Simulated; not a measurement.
# SeCs2Cl6, PBE: a self-consistent calculation at fixed positions

Program: an electronic-structure code (development build), plane waves with its own PAW datasets. The cell is strained, with displaced atoms. It was generated, and needn't be a real material.

## Input

Lengths are in Å, energies in eV and positions fractional. Keys for the starting density, mixing and convergence are left out.

```yaml
crystal:
  lattice:
    - [0.227722, 5.285343, 5.088907]
    - [5.523137, 0.343, 4.973629]
    - [5.579652, 5.226579, 0.286486]
  atoms:
    - { symbol: Se, position: [0.012117, 0.043048, 0.961821] }
    - { symbol: Cs, position: [0.230741, 0.251237, 0.258864] }
    - { symbol: Cs, position: [0.767221, 0.723735, 0.760954] }
    - { symbol: Cl, position: [0.748082, 0.229112, 0.257197] }
    - { symbol: Cl, position: [0.243057, 0.742823, 0.253398] }
    - { symbol: Cl, position: [0.236254, 0.747618, 0.776936] }
    - { symbol: Cl, position: [0.786634, 0.245402, 0.733415] }
    - { symbol: Cl, position: [0.206965, 0.236732, 0.790057] }
    - { symbol: Cl, position: [0.744827, 0.784847, 0.245284] }
kpoints:
  mp_grid: { grid: [3, 3, 3], shift: [0.0, 0.5, 0.0] }
magnetization:
  spin_polarized: false
scf:
  occupations: { method: fermi_dirac }
  lower_state_search: "off"
hamiltonian:
  pseudopotentials: { kind: paw }
  xc: pbe
basis:
  ecutwfc: 420
```

## Result

- Free energy: -23295.9517 eV per cell, -2588.4391 eV per atom (its zero depends on the PAW datasets)
- Energy extrapolated to zero smearing: -23295.9502 eV per cell
- Valence electrons: 76
- k-points at the start of the run: 14
- Spin: not polarised

Electrons near each atom are the smooth valence density's integral over a sphere (radii in Å: Se 1.40, Cs 1.40, Cl 1.28). The spheres may overlap, only waves up to 11 Å⁻¹ are summed, and the values aren't ionic charges.

| Atom | Electrons |
|---|---|
| Se 1 | 15.20 |
| Cs 2 | 6.69 |
| Cs 3 | 6.69 |
| Cl 4 | 6.13 |
| Cl 5 | 6.14 |
| Cl 6 | 6.13 |
| Cl 7 | 6.18 |
| Cl 8 | 6.51 |
| Cl 9 | 6.20 |

Long-wave Fourier components of the smooth valence density, as the integral over the cell of the density times exp(-iG·r), in electrons:

| h k l | d, Å | Re | Im |
|---|---|---|---|
| 1 1 1 | 6.247 | 17.2 | -1.35 |
| 1 0 0 | 5.908 | 18.8 | -0.78 |
| 0 0 1 | 5.777 | 15.2 | 2.55 |
| 0 1 0 | 5.705 | 14.6 | -3.41 |
| 0 1 1 | 5.429 | 12.6 | -1.37 |
| 1 0 1 | 5.067 | 12.6 | 3.25 |
| 1 1 0 | 4.875 | 12.3 | -5.61 |
| 1 1 2 | 3.804 | 11.4 | 0.62 |
| 1 2 1 | 3.683 | 10.9 | -3.27 |
| 2 1 1 | 3.661 | 11.6 | -1.49 |
| 1 -1 0 | 3.612 | 10.7 | 4.93 |
| 1 0 -1 | 3.574 | 10.9 | -7.73 |
| 0 1 -1 | 3.382 | 9.34 | -3.37 |
| 1 2 2 | 3.325 | 10.6 | -1.70 |

This state isn't known to be the ground state.
